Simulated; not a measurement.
# Mo2Ru6, r2SCAN: a self-consistent calculation at fixed positions

Program: an electronic-structure code (development build), plane waves with its own PAW datasets. The cell is a known structure type with other elements put in, at an estimated volume. It was generated, and needn't be a real material.

## Input

Lengths are in Å, energies in eV and positions fractional. Keys for the starting density, mixing and convergence are left out.

```yaml
crystal:
  lattice:
    - [5.39449669, 0.0, 0.0]
    - [-2.69724884, 4.67177441, 0.0]
    - [0.0, 0.0, 4.3291772]
  atoms:
    - { symbol: Mo, position: [0.3333, 0.6667, 0.25] }
    - { symbol: Mo, position: [0.6666, 0.3333, 0.75] }
    - { symbol: Ru, position: [0.8373, 0.6746, 0.25] }
    - { symbol: Ru, position: [0.1627, 0.8373, 0.75] }
    - { symbol: Ru, position: [0.3254, 0.1627, 0.25] }
    - { symbol: Ru, position: [0.1627, 0.3254, 0.75] }
    - { symbol: Ru, position: [0.8373, 0.1627, 0.25] }
    - { symbol: Ru, position: [0.6746, 0.8373, 0.75] }
kpoints:
  mp_grid: { grid: [4, 4, 4], shift: [0.0, 0.0, 0.5] }
magnetization:
  spin_polarized: false
scf:
  occupations: { method: fermi_dirac }
  lower_state_search: "off"
hamiltonian:
  pseudopotentials: { kind: paw }
  xc: r2scan
basis:
  ecutwfc: 500
```

## Result

- Free energy: -45279.7120 eV per cell, -5659.9640 eV per atom (its zero depends on the PAW datasets)
- Energy extrapolated to zero smearing: -45279.5740 eV per cell
- Valence electrons: 124
- k-points at the start of the run: 14
- Spin: not polarised

Electrons near each atom are the smooth valence density's integral over a sphere (radii in Å: Mo 1.40, Ru 1.40). The spheres may overlap, only waves up to 11 Å⁻¹ are summed, and the values aren't ionic charges.

| Atom | Electrons |
|---|---|
| Mo 1 | 12.93 |
| Mo 2 | 12.93 |
| Ru 3 | 15.55 |
| Ru 4 | 15.55 |
| Ru 5 | 15.55 |
| Ru 6 | 15.55 |
| Ru 7 | 15.55 |
| Ru 8 | 15.55 |

Long-wave Fourier components of the smooth valence density, as its integral over the cell times exp(-iG·r), in electrons:

| h k l | d, Å | Re | Im |
|---|---|---|---|
| 0 1 0 | 4.672 | 4.30 | 0.00 |
| 1 -1 0 | 4.672 | 4.30 | 0.00 |
| 1 0 0 | 4.672 | 4.30 | 0.00 |
| 0 1 1 | 3.175 | -2.47 | 0.00 |
| 0 1 -1 | 3.175 | 2.47 | 0.00 |
| 1 -1 1 | 3.175 | -2.47 | 0.00 |
| 1 -1 -1 | 3.175 | 2.47 | 0.00 |
| 1 0 1 | 3.175 | 2.47 | 0.00 |
| 1 0 -1 | 3.175 | -2.47 | 0.00 |
| 1 -2 0 | 2.697 | -3.64 | 0.00 |
| 1 1 0 | 2.697 | -3.64 | 0.00 |
| 2 -1 0 | 2.697 | -3.64 | 0.01 |
| 0 2 0 | 2.336 | -27.3 | 0.00 |
| 2 -2 0 | 2.336 | -27.3 | 0.00 |

This state isn't known to be the ground state.
